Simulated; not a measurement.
# SiSH3F, a composed functional: a self-consistent calculation at fixed positions

Program: an electronic-structure code (development build), plane waves with its own PAW datasets. The system is an isolated atom, molecule or cluster in a periodic box.

## Input

Lengths are in Å, energies in eV and positions fractional. Keys for the starting density, mixing and convergence are left out.

```yaml
crystal:
  lattice:
    - [9.552216, 0.0, 0.0]
    - [0.0, 10.525181, 0.0]
    - [0.0, 0.0, 9.508535]
  atoms:
    - { symbol: Si, position: [0.495234507, 0.416200155, 0.529179398] }
    - { symbol: S, position: [0.451457814, 0.614537377, 0.554878575] }
    - { symbol: H, position: [0.523025863, 0.389586131, 0.384805302] }
    - { symbol: H, position: [0.383045672, 0.347636286, 0.578494299] }
    - { symbol: H, position: [0.616954328, 0.381889137, 0.615194698] }
    - { symbol: F, position: [0.448343527, 0.652363714, 0.390615526] }
kpoints:
  mp_grid: { grid: [1, 1, 1], shift: [0.0, 0.0, 0.0] }
magnetization:
  spin_polarized: false
scf:
  occupations: { method: fermi_dirac }
  lower_state_search: "off"
hamiltonian:
  pseudopotentials: { kind: paw }
  xc: { exchange: r2scan, correlation: pbe }
basis:
  ecutwfc: 500
```

## Result

- Free energy: -2401.4545 eV per cell, -400.2424 eV per atom (its zero depends on the PAW datasets)
- Energy extrapolated to zero smearing: -2401.4545 eV per cell
- Valence electrons: 20
- k-points at the start of the run: 1
- Spin: not polarised

Electrons near each atom are the smooth valence density's integral over a sphere (radii in Å: Si 1.40, S 1.32, H 0.66, F 0.96). The spheres may overlap, only waves up to 11 Å⁻¹ are summed, and the values aren't ionic charges.

| Atom | Electrons |
|---|---|
| Si 1 | 4.23 |
| S 2 | 5.95 |
| H 3 | 0.76 |
| H 4 | 0.81 |
| H 5 | 0.75 |
| F 6 | 6.80 |

Long-wave Fourier components of the smooth valence density, as its integral over the cell times exp(-iG·r), in electrons:

| h k l | d, Å | Re | Im |
|---|---|---|---|
| 0 1 0 | 10.525 | -13.2 | 5.54 |
| 1 0 0 | 9.552 | -17.6 | -3.80 |
| 0 0 1 | 9.508 | -16.2 | -1.39 |
| 1 1 0 | 7.074 | 14.3 | -3.00 |
| 1 -1 0 | 7.074 | 8.89 | 7.52 |
| 0 1 1 | 7.056 | 13.8 | -3.89 |
| 0 1 -1 | 7.056 | 7.78 | -4.74 |
| 1 0 1 | 6.739 | 13.3 | 4.82 |
| 1 0 -1 | 6.739 | 15.0 | 1.47 |
| 1 1 1 | 5.675 | -13.7 | 0.74 |
| 1 1 -1 | 5.675 | -9.34 | 3.66 |
| 1 -1 1 | 5.675 | -4.28 | -5.86 |
| 1 -1 -1 | 5.675 | -10.5 | -6.13 |
| 0 2 0 | 5.263 | -0.45 | -5.74 |

This state isn't known to be the ground state.
